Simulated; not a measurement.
# Pt2, PBE: a self-consistent calculation at fixed positions

Program: an electronic-structure code (development build), plane waves with its own PAW datasets. The system is an isolated atom, molecule or cluster in a periodic box.

## Input

Lengths are in Å, energies in eV and positions fractional. Keys for the starting density, mixing and convergence are left out.

```yaml
crystal:
  lattice:
    - [11.062973, 0.0, 0.0]
    - [0.0, 9.58654, 0.0]
    - [0.0, 0.0, 9.507153]
  atoms:
    - { symbol: Pt, position: [0.23543, 0.321119, 0.206351] }
    - { symbol: Pt, position: [0.504306, 0.490351, 0.339813] }
kpoints:
  mp_grid: { grid: [1, 1, 1], shift: [0.0, 0.0, 0.0] }
magnetization:
  spin_polarized: false
scf:
  occupations: { method: fermi_dirac }
  lower_state_search: "off"
hamiltonian:
  pseudopotentials: { kind: paw }
  xc: pbe
basis:
  ecutwfc: 420
```

## Result

- Free energy: -25035.8572 eV per cell, -12517.9286 eV per atom (its zero depends on the PAW datasets)
- Energy extrapolated to zero smearing: -25035.5530 eV per cell
- Valence electrons: 36
- k-points at the start of the run: 1
- Spin: not polarised

Electrons near each atom are the smooth valence density's integral over a sphere (radii in Å: Pt 1.40). The spheres may overlap, only waves up to 11 Å⁻¹ are summed, and the values aren't ionic charges.

| Atom | Electrons |
|---|---|
| Pt 1 | 16.44 |
| Pt 2 | 16.44 |

Long-wave Fourier components of the smooth valence density, as its integral over the cell times exp(-iG·r), in electrons:

| h k l | d, Å | Re | Im |
|---|---|---|---|
| 1 0 0 | 11.063 | -15.7 | -16.8 |
| 0 1 0 | 9.586 | -24.4 | -16.4 |
| 0 0 1 | 9.507 | -4.49 | -30.7 |
| 1 1 0 | 7.245 | 1.04 | 6.40 |
| 1 -1 0 | 7.245 | 30.3 | 6.94 |
| 1 0 1 | 7.210 | -6.24 | 7.83 |
| 1 0 -1 | 7.210 | 24.4 | -17.0 |
| 0 1 1 | 6.750 | -8.13 | 17.0 |
| 0 1 -1 | 6.750 | 21.5 | -23.7 |
| 1 1 1 | 5.762 | -6.41 | 2.02 |
| 1 1 -1 | 5.762 | -17.9 | 0.28 |
| 1 -1 1 | 5.762 | 1.85 | -23.0 |
| 1 -1 -1 | 5.762 | -11.1 | 28.7 |
| 2 0 0 | 5.532 | 0.22 | -3.45 |

This state isn't known to be the ground state.
